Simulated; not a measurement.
# La8, PBE: a self-consistent calculation at fixed positions

Program: an electronic-structure code (development build), plane waves with its own PAW datasets. The cell is strained, with displaced atoms. It was generated, and needn't be a real material.

## Input

Lengths are in Å, energies in eV and positions fractional. Keys for the starting density, mixing and convergence are left out.

```yaml
crystal:
  lattice:
    - [5.844997, 3.197503, -0.009662]
    - [-1.875215, 3.07086, -0.061195]
    - [0.083103, -0.17992, 12.832942]
  atoms:
    - { symbol: La, position: [0.024293, 0.010361, 0.003296] }
    - { symbol: La, position: [0.54621, 0.558013, 0.969234] }
    - { symbol: La, position: [0.97771, 0.960692, 0.490241] }
    - { symbol: La, position: [0.540488, 0.446772, 0.514191] }
    - { symbol: La, position: [0.212279, 0.548124, 0.739165] }
    - { symbol: La, position: [0.621639, 0.04722, 0.720988] }
    - { symbol: La, position: [0.319624, 0.283286, 0.242927] }
    - { symbol: La, position: [0.840948, 0.501699, 0.246512] }
kpoints:
  mp_grid: { grid: [3, 5, 2], shift: [0.0, 0.0, 0.0] }
magnetization:
  spin_polarized: false
scf:
  occupations: { method: fermi_dirac }
  lower_state_search: "off"
hamiltonian:
  pseudopotentials: { kind: paw }
  xc: pbe
basis:
  ecutwfc: 420
```

## Result

- Free energy: -49999.4401 eV per cell, -6249.9300 eV per atom (its zero depends on the PAW datasets)
- Energy extrapolated to zero smearing: -49999.1890 eV per cell
- Valence electrons: 88
- k-points at the start of the run: 16
- Spin: not polarised

Electrons near each atom are the smooth valence density's integral over a sphere (radii in Å: La 1.40). The spheres may overlap, only waves up to 11 Å⁻¹ are summed, and the values aren't ionic charges.

| Atom | Electrons |
|---|---|
| La 1 | 8.23 |
| La 2 | 8.25 |
| La 3 | 8.26 |
| La 4 | 8.36 |
| La 5 | 8.30 |
| La 6 | 8.41 |
| La 7 | 8.24 |
| La 8 | 8.28 |

Long-wave Fourier components of the smooth valence density, as its integral over the cell times exp(-iG·r), in electrons:

| h k l | d, Å | Re | Im |
|---|---|---|---|
| 0 0 1 | 12.828 | -2.04 | 1.89 |
| 1 0 0 | 6.655 | -2.83 | 1.62 |
| 0 0 2 | 6.414 | -0.19 | -3.00 |
| 1 0 -1 | 5.917 | -0.11 | 5.05 |
| 1 0 1 | 5.897 | 2.35 | -10.7 |
| 1 0 -2 | 4.628 | 3.23 | 5.12 |
| 1 0 2 | 4.609 | 3.02 | 6.97 |
| 0 0 3 | 4.276 | 2.61 | 4.58 |
| 1 0 -3 | 3.604 | 1.79 | 2.32 |
| 0 1 0 | 3.593 | -5.78 | -3.88 |
| 1 0 3 | 3.591 | -3.55 | -3.01 |
| 0 1 -1 | 3.489 | 4.51 | -2.43 |
| 0 1 1 | 3.431 | -5.23 | 5.84 |
| 2 0 0 | 3.327 | 8.06 | -4.00 |

This state isn't known to be the ground state.
